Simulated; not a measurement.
# S4GeHgAg2, BLYP: a self-consistent calculation at fixed positions

Program: an electronic-structure code (development build), plane waves with its own PAW datasets. The cell is disordered. It was generated, and needn't be a real material.

## Input

Lengths are in Å, energies in eV and positions fractional. Keys for the starting density, mixing and convergence are left out.

```yaml
crystal:
  lattice:
    - [5.386331, -0.51972, 0.32715]
    - [0.967787, 6.215214, -0.31819]
    - [0.078343, -0.819126, 5.221688]
  atoms:
    - { symbol: S, position: [0.809357, 0.382591, 0.598499] }
    - { symbol: S, position: [0.389656, 0.554611, 0.466689] }
    - { symbol: S, position: [0.168297, 0.474005, 0.892517] }
    - { symbol: S, position: [0.87521, 0.964139, 0.628877] }
    - { symbol: Ge, position: [0.196621, 0.912015, 0.983772] }
    - { symbol: Hg, position: [0.570336, 0.239084, 0.028622] }
    - { symbol: Ag, position: [0.379126, 0.061693, 0.503282] }
    - { symbol: Ag, position: [0.702342, 0.72959, 0.051444] }
kpoints:
  mp_grid: { grid: [4, 3, 4], shift: [0.0, 0.0, 0.0] }
magnetization:
  spin_polarized: false
scf:
  occupations: { method: tetrahedron }
  lower_state_search: "off"
hamiltonian:
  pseudopotentials: { kind: paw }
  xc: blyp
basis:
  ecutwfc: 420
```

## Result

- Free energy: -36979.8000 eV per cell, -4622.4750 eV per atom (its zero depends on the PAW datasets)
- Valence electrons: 96
- k-points at the start of the run: 26
- Spin: not polarised

Electrons near each atom are the smooth valence density's integral over a sphere (radii in Å: S 1.32, Ge 1.40, Hg 1.40, Ag 1.40). The spheres may overlap, only waves up to 11 Å⁻¹ are summed, and the values aren't ionic charges.

| Atom | Electrons |
|---|---|
| S 1 | 5.00 |
| S 2 | 5.01 |
| S 3 | 5.09 |
| S 4 | 5.08 |
| Ge 5 | 12.51 |
| Hg 6 | 18.53 |
| Ag 7 | 17.88 |
| Ag 8 | 17.86 |

Long-wave Fourier components of the smooth valence density, as its integral over the cell times exp(-iG·r), in electrons:

| h k l | d, Å | Re | Im |
|---|---|---|---|
| 0 1 0 | 6.153 | 17.1 | -1.89 |
| 1 0 0 | 5.385 | -24.5 | 0.87 |
| 0 0 1 | 5.152 | 19.8 | 1.07 |
| 0 1 -1 | 4.425 | -8.36 | 9.36 |
| 1 1 0 | 4.211 | -9.01 | -0.39 |
| 1 0 1 | 3.929 | 2.58 | 23.1 |
| 1 -1 0 | 3.910 | -0.74 | -27.6 |
| 0 1 1 | 3.601 | -1.89 | 11.0 |
| 1 0 -1 | 3.545 | -6.14 | 6.61 |
| 1 -1 1 | 3.478 | 5.91 | -11.6 |
| 1 1 -1 | 3.363 | 7.59 | 3.39 |
| 1 1 1 | 3.167 | 7.19 | 10.2 |
| 0 2 0 | 3.076 | -4.14 | -2.26 |
| 0 2 -1 | 2.920 | -24.6 | 2.44 |

This state isn't known to be the ground state.
